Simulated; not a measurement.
# Tl2Sb2Zr2, r2SCAN: a self-consistent calculation at fixed positions

Program: an electronic-structure code (development build), plane waves with its own PAW datasets. The cell is disordered. It was generated, and needn't be a real material.

## Input

Lengths are in Å, energies in eV and positions fractional. Keys for the starting density, mixing and convergence are left out.

```yaml
crystal:
  lattice:
    - [5.966362, -0.22323, -0.041566]
    - [-0.619293, 5.482678, -0.482701]
    - [-0.070312, -0.805645, 5.064953]
  atoms:
    - { symbol: Tl, position: [0.606402, 0.009541, 0.704024] }
    - { symbol: Tl, position: [0.39389, 0.958148, 0.174715] }
    - { symbol: Sb, position: [0.817464, 0.300644, 0.254508] }
    - { symbol: Sb, position: [0.968118, 0.852964, 0.399834] }
    - { symbol: Zr, position: [0.361469, 0.493912, 0.354654] }
    - { symbol: Zr, position: [0.012721, 0.559308, 0.828773] }
kpoints:
  mp_grid: { grid: [3, 4, 4], shift: [0.0, 0.0, 0.0] }
magnetization:
  spin_polarized: false
scf:
  occupations: { method: gaussian, width: 0.0566 }
  lower_state_search: "off"
hamiltonian:
  pseudopotentials: { kind: paw }
  xc: r2scan
basis:
  ecutwfc: 500
```

## Result

- Free energy: -44302.7417 eV per cell, -7383.7903 eV per atom (its zero depends on the PAW datasets)
- Energy extrapolated to zero smearing: -44302.7373 eV per cell
- Valence electrons: 80
- k-points at the start of the run: 26
- Spin: not polarised

Electrons near each atom are the smooth valence density's integral over a sphere (radii in Å: Tl 1.40, Sb 1.40, Zr 1.40). The spheres may overlap, only waves up to 11 Å⁻¹ are summed, and the values aren't ionic charges.

| Atom | Electrons |
|---|---|
| Tl 1 | 11.44 |
| Tl 2 | 11.59 |
| Sb 3 | 13.23 |
| Sb 4 | 13.21 |
| Zr 5 | 9.89 |
| Zr 6 | 9.87 |

Long-wave Fourier components of the smooth valence density, as its integral over the cell times exp(-iG·r), in electrons:

| h k l | d, Å | Re | Im |
|---|---|---|---|
| 1 0 0 | 5.897 | 4.20 | 5.90 |
| 0 1 0 | 5.311 | 6.09 | 3.21 |
| 0 0 1 | 4.972 | -9.54 | -17.7 |
| 1 -1 0 | 4.294 | -21.4 | -0.88 |
| 0 1 -1 | 4.176 | 2.89 | -4.31 |
| 1 0 -1 | 3.903 | -0.29 | -2.18 |
| 1 0 1 | 3.707 | -6.05 | -3.36 |
| 1 1 0 | 3.671 | -1.25 | 10.0 |
| 1 -1 1 | 3.542 | -17.6 | -5.24 |
| 1 1 -1 | 3.288 | 0.99 | 6.23 |
| 0 1 1 | 3.254 | -6.87 | -3.43 |
| 1 -1 -1 | 3.020 | -7.58 | 1.86 |
| 2 0 0 | 2.948 | 10.1 | 14.7 |
| 2 -1 0 | 2.768 | 3.40 | -18.1 |

This state isn't known to be the ground state.
